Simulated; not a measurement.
# ClBi2O4Yb, PBE: a self-consistent calculation at fixed positions

Program: an electronic-structure code (development build), plane waves with its own PAW datasets. The cell is strained, with displaced atoms. It was generated, and needn't be a real material.

## Input

Lengths are in Å, energies in eV and positions fractional. Keys for the starting density, mixing and convergence are left out.

```yaml
crystal:
  lattice:
    - [3.711361, -0.038872, 0.079095]
    - [-0.038872, 3.760748, 0.031649]
    - [0.183027, 0.073236, 8.787318]
  atoms:
    - { symbol: Cl, position: [0.069796, 0.996987, 0.489574] }
    - { symbol: Bi, position: [0.482783, 0.462573, 0.736522] }
    - { symbol: Bi, position: [0.464762, 0.507298, 0.268346] }
    - { symbol: O, position: [0.495947, 0.99931, 0.855979] }
    - { symbol: O, position: [0.00113, 0.516904, 0.861095] }
    - { symbol: O, position: [0.478146, 0.032365, 0.153433] }
    - { symbol: O, position: [0.023404, 0.533337, 0.176021] }
    - { symbol: Yb, position: [0.027109, 0.012969, 0.989774] }
kpoints:
  mp_grid: { grid: [5, 5, 2], shift: [0.5, 0.5, 0.5] }
magnetization:
  spin_polarized: false
scf:
  occupations: { method: fermi_dirac }
  lower_state_search: "off"
hamiltonian:
  pseudopotentials: { kind: paw }
  xc: pbe
basis:
  ecutwfc: 420
```

## Result

- Free energy: -41939.2872 eV per cell, -5242.4109 eV per atom (its zero depends on the PAW datasets)
- Energy extrapolated to zero smearing: -41939.1490 eV per cell
- Valence electrons: 85
- k-points at the start of the run: 25
- Spin: not polarised

Electrons near each atom are the smooth valence density's integral over a sphere (radii in Å: Cl 1.28, Bi 1.40, O 0.95, Yb 1.40). The spheres may overlap, only waves up to 11 Å⁻¹ are summed, and the values aren't ionic charges.

| Atom | Electrons |
|---|---|
| Cl 1 | 6.21 |
| Bi 2 | 12.98 |
| Bi 3 | 13.29 |
| O 4 | 5.85 |
| O 5 | 5.82 |
| O 6 | 5.78 |
| O 7 | 5.87 |
| Yb 8 | 22.39 |

Long-wave Fourier components of the smooth valence density, as its integral over the cell times exp(-iG·r), in electrons:

| h k l | d, Å | Re | Im |
|---|---|---|---|
| 0 0 1 | 8.780 | 26.6 | 0.04 |
| 0 0 2 | 4.390 | -3.52 | 4.97 |
| 0 1 0 | 3.760 | 4.14 | -2.59 |
| 1 0 0 | 3.708 | 3.49 | -9.65 |
| 0 1 1 | 3.478 | 18.1 | 0.36 |
| 1 0 1 | 3.469 | 13.1 | -1.49 |
| 0 1 -1 | 3.435 | 13.6 | -2.73 |
| 1 0 -1 | 3.365 | 16.8 | -1.98 |
| 0 0 3 | 2.927 | 0.48 | 5.99 |
| 1 0 2 | 2.894 | 32.3 | 1.50 |
| 0 1 2 | 2.881 | 33.6 | 1.12 |
| 0 1 -2 | 2.831 | 34.7 | -1.55 |
| 1 0 -2 | 2.776 | 31.4 | -3.62 |
| 1 -1 0 | 2.669 | 14.8 | -3.90 |

This state isn't known to be the ground state.
